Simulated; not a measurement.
# Cs4Hg4F12, a composed functional: a self-consistent calculation at fixed positions

Program: an electronic-structure code (development build), plane waves with its own PAW datasets. The cell is a slab in vacuum. It was generated, and needn't be a real material.

## Input

Lengths are in Å, energies in eV and positions fractional. Keys for the starting density, mixing and convergence are left out.

```yaml
crystal:
  lattice:
    - [4.727438, 0.0, 0.0]
    - [0.106053, -4.417914, 0.0]
    - [0.0, 0.0, 30.745626]
  atoms:
    - { symbol: Cs, position: [0.008891, 0.013536, 0.036635] }
    - { symbol: Cs, position: [0.969353, 0.019862, 0.189902] }
    - { symbol: Cs, position: [0.945297, 0.070843, 0.340123] }
    - { symbol: Cs, position: [0.922877, 0.07775, 0.485927] }
    - { symbol: Hg, position: [0.490495, 0.504008, 0.109767] }
    - { symbol: Hg, position: [0.453179, 0.539531, 0.260892] }
    - { symbol: Hg, position: [0.429246, 0.550071, 0.412044] }
    - { symbol: Hg, position: [0.44059, 0.589434, 0.565801] }
    - { symbol: F, position: [0.485649, 0.492955, 0.035128] }
    - { symbol: F, position: [0.481388, 0.491467, 0.188959] }
    - { symbol: F, position: [0.450972, 0.532757, 0.338318] }
    - { symbol: F, position: [0.403741, 0.563433, 0.491457] }
    - { symbol: F, position: [0.4687, 0.035364, 0.111535] }
    - { symbol: F, position: [0.468926, 0.031763, 0.261656] }
    - { symbol: F, position: [0.452385, 0.02801, 0.412647] }
    - { symbol: F, position: [0.386595, 0.075345, 0.560794] }
    - { symbol: F, position: [0.970359, 0.509681, 0.119081] }
    - { symbol: F, position: [0.968893, 0.534961, 0.25933] }
    - { symbol: F, position: [0.952988, 0.548534, 0.412351] }
    - { symbol: F, position: [0.921186, 0.557603, 0.566308] }
kpoints:
  mp_grid: { grid: [4, 4, 1], shift: [0.0, 0.0, 0.0] }
magnetization:
  spin_polarized: false
scf:
  occupations: { method: fermi_dirac }
  lower_state_search: "off"
hamiltonian:
  pseudopotentials: { kind: paw }
  xc: { exchange: { b88: 0.81, slater: 0.19 }, correlation: pbe }
basis:
  ecutwfc: 420
```

## Result

- Free energy: -87345.1102 eV per cell, -4367.2555 eV per atom (its zero depends on the PAW datasets)
- Energy extrapolated to zero smearing: -87345.1047 eV per cell
- Valence electrons: 200
- k-points at the start of the run: 10
- Spin: not polarised

Electrons near each atom are the smooth valence density's integral over a sphere (radii in Å: Cs 1.40, Hg 1.40, F 0.96). The spheres may overlap, only waves up to 11 Å⁻¹ are summed, and the values aren't ionic charges.

| Atom | Electrons |
|---|---|
| Cs 1 | 6.68 |
| Cs 2 | 6.70 |
| Cs 3 | 6.69 |
| Cs 4 | 6.69 |
| Hg 5 | 18.44 |
| Hg 6 | 18.43 |
| Hg 7 | 18.43 |
| Hg 8 | 18.34 |
| F 9 | 6.63 |
| F 10 | 6.65 |
| F 11 | 6.65 |
| F 12 | 6.64 |
| F 13 | 6.68 |
| F 14 | 6.67 |
| F 15 | 6.67 |
| F 16 | 6.64 |
| F 17 | 6.64 |
| F 18 | 6.64 |
| F 19 | 6.65 |
| F 20 | 6.61 |

Long-wave Fourier components of the smooth valence density, as its integral over the cell times exp(-iG·r), in electrons:

| h k l | d, Å | Re | Im |
|---|---|---|---|
| 0 0 1 | 30.746 | -39.4 | -93.0 |
| 0 0 2 | 15.373 | 21.6 | -24.3 |
| 0 0 3 | 10.248 | -20.5 | -5.82 |
| 0 0 4 | 7.686 | -5.94 | -28.9 |
| 0 0 5 | 6.149 | 5.29 | -1.57 |
| 0 0 6 | 5.124 | -58.4 | -5.59 |
| 1 0 0 | 4.726 | -63.3 | -21.4 |
| 1 0 1 | 4.671 | 7.10 | 41.3 |
| 1 0 -1 | 4.671 | 19.5 | -16.9 |
| 1 0 2 | 4.517 | -4.30 | 5.11 |
| 1 0 -2 | 4.517 | -5.87 | -16.7 |
| 0 1 0 | 4.418 | -64.6 | 14.1 |
| 0 0 7 | 4.392 | 43.8 | 43.7 |
| 0 1 1 | 4.373 | 15.5 | 17.0 |

This state isn't known to be the ground state.
